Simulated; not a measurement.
# Si2Ru2Os, a composed functional: a self-consistent calculation at fixed positions

Program: an electronic-structure code (development build), plane waves with its own PAW datasets. The cell is a known structure type with other elements put in, at an estimated volume. It was generated, and needn't be a real material.

## Input

Lengths are in Å, energies in eV and positions fractional. Keys for the starting density, mixing and convergence are left out.

```yaml
crystal:
  lattice:
    - [0.0, 3.788356, 0.0]
    - [3.788356, 0.0, 0.0]
    - [1.894178, 1.894178, -4.616882]
  atoms:
    - { symbol: Si, position: [0.378, 0.378, 0.244] }
    - { symbol: Si, position: [0.622, 0.622, 0.756] }
    - { symbol: Ru, position: [0.75, 0.25, 0.5] }
    - { symbol: Ru, position: [0.25, 0.75, 0.5] }
    - { symbol: Os, position: [0.0, 0.0, 0.0] }
kpoints:
  mp_grid: { grid: [5, 5, 4], shift: [0.0, 0.0, 0.0] }
magnetization:
  spin_polarized: false
scf:
  occupations: { method: cold, width: 0.0919 }
  lower_state_search: "off"
hamiltonian:
  pseudopotentials: { kind: paw }
  xc: { exchange: { rpbe: 0.66, b88: 0.34 }, correlation: pbe }
basis:
  ecutwfc: 420
```

## Result

- Free energy: -24460.0841 eV per cell, -4892.0168 eV per atom (its zero depends on the PAW datasets)
- Energy extrapolated to zero smearing: -24460.0816 eV per cell
- Valence electrons: 56
- k-points at the start of the run: 33
- Spin: not polarised

Electrons near each atom are the smooth valence density's integral over a sphere (radii in Å: Si 1.40, Ru 1.40, Os 1.40). The spheres may overlap, only waves up to 11 Å⁻¹ are summed, and the values aren't ionic charges.

| Atom | Electrons |
|---|---|
| Si 1 | 4.74 |
| Si 2 | 4.74 |
| Ru 3 | 16.00 |
| Ru 4 | 16.00 |
| Os 5 | 14.52 |

Long-wave Fourier components of the smooth valence density, as its integral over the cell times exp(-iG·r), in electrons:

| h k l | d, Å | Re | Im |
|---|---|---|---|
| 0 0 1 | 4.617 | -13.1 | 0.00 |
| 0 1 0 | 3.505 | 8.13 | 0.00 |
| 0 1 1 | 3.505 | 8.13 | 0.00 |
| 1 0 0 | 3.505 | 8.13 | 0.00 |
| 1 0 1 | 3.505 | 8.13 | 0.00 |
| 1 1 1 | 2.679 | -7.82 | 0.00 |
| 1 -1 0 | 2.679 | -7.83 | 0.00 |
| 0 1 2 | 2.389 | 7.52 | 0.00 |
| 0 1 -1 | 2.389 | 7.52 | 0.00 |
| 1 0 2 | 2.389 | 7.52 | 0.00 |
| 1 0 -1 | 2.389 | 7.52 | 0.00 |
| 1 1 0 | 2.317 | 20.9 | 0.00 |
| 1 1 2 | 2.317 | 20.9 | 0.00 |
| 1 -1 1 | 2.317 | 20.9 | 0.00 |

This state isn't known to be the ground state.
